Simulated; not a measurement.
# KNbPt3, a composed functional: a self-consistent calculation at fixed positions

Program: an electronic-structure code (development build), plane waves with its own PAW datasets. The cell is a known structure type with other elements put in, at an estimated volume. It was generated, and needn't be a real material.

## Input

Lengths are in Å, energies in eV and positions fractional. Keys for the starting density, mixing and convergence are left out.

```yaml
crystal:
  lattice:
    - [4.565391, 0.0, 0.0]
    - [0.0, 4.565391, 0.0]
    - [0.0, 0.0, 4.565391]
  atoms:
    - { symbol: K, position: [0.0, 0.0, 0.0] }
    - { symbol: Nb, position: [0.5, 0.5, 0.5] }
    - { symbol: Pt, position: [0.5, 0.5, 0.0] }
    - { symbol: Pt, position: [0.0, 0.5, 0.5] }
    - { symbol: Pt, position: [0.5, 0.0, 0.5] }
kpoints:
  mp_grid: { grid: [4, 4, 4], shift: [0.0, 0.0, 0.0] }
magnetization:
  spin_polarized: false
scf:
  occupations: { method: fermi_dirac }
  lower_state_search: "off"
hamiltonian:
  pseudopotentials: { kind: paw }
  xc:
    exchange: { pbe: { weight: 1.0, kappa: 0.659, mu: 0.1618 } }
    correlation: pbe
basis:
  ecutwfc: 420
```

## Result

- Free energy: -43313.5269 eV per cell, -8662.7054 eV per atom (its zero depends on the PAW datasets)
- Energy extrapolated to zero smearing: -43313.4726 eV per cell
- Valence electrons: 76
- k-points at the start of the run: 10
- Spin: not polarised

Electrons near each atom are the smooth valence density's integral over a sphere (radii in Å: K 1.40, Nb 1.40, Pt 1.40). The spheres may overlap, only waves up to 11 Å⁻¹ are summed, and the values aren't ionic charges.

| Atom | Electrons |
|---|---|
| K 1 | 7.97 |
| Nb 2 | 13.00 |
| Pt 3 | 17.31 |
| Pt 4 | 17.31 |
| Pt 5 | 17.31 |

Long-wave Fourier components of the smooth valence density, as its integral over the cell times exp(-iG·r), in electrons:

| h k l | d, Å | Re | Im |
|---|---|---|---|
| 0 0 1 | 4.565 | -17.0 | 0.00 |
| 0 1 0 | 4.565 | -17.0 | 0.00 |
| 1 0 0 | 4.565 | -17.0 | 0.00 |
| 0 1 1 | 3.228 | 1.10 | 0.00 |
| 0 1 -1 | 3.228 | 1.10 | 0.00 |
| 1 0 1 | 3.228 | 1.10 | 0.00 |
| 1 0 -1 | 3.228 | 1.10 | 0.00 |
| 1 1 0 | 3.228 | 1.10 | 0.00 |
| 1 -1 0 | 3.228 | 1.10 | 0.00 |
| 1 1 1 | 2.636 | 27.0 | 0.00 |
| 1 1 -1 | 2.636 | 27.0 | 0.00 |
| 1 -1 1 | 2.636 | 27.0 | 0.00 |
| 1 -1 -1 | 2.636 | 27.0 | 0.00 |
| 0 0 2 | 2.283 | 32.1 | 0.00 |

This state isn't known to be the ground state.
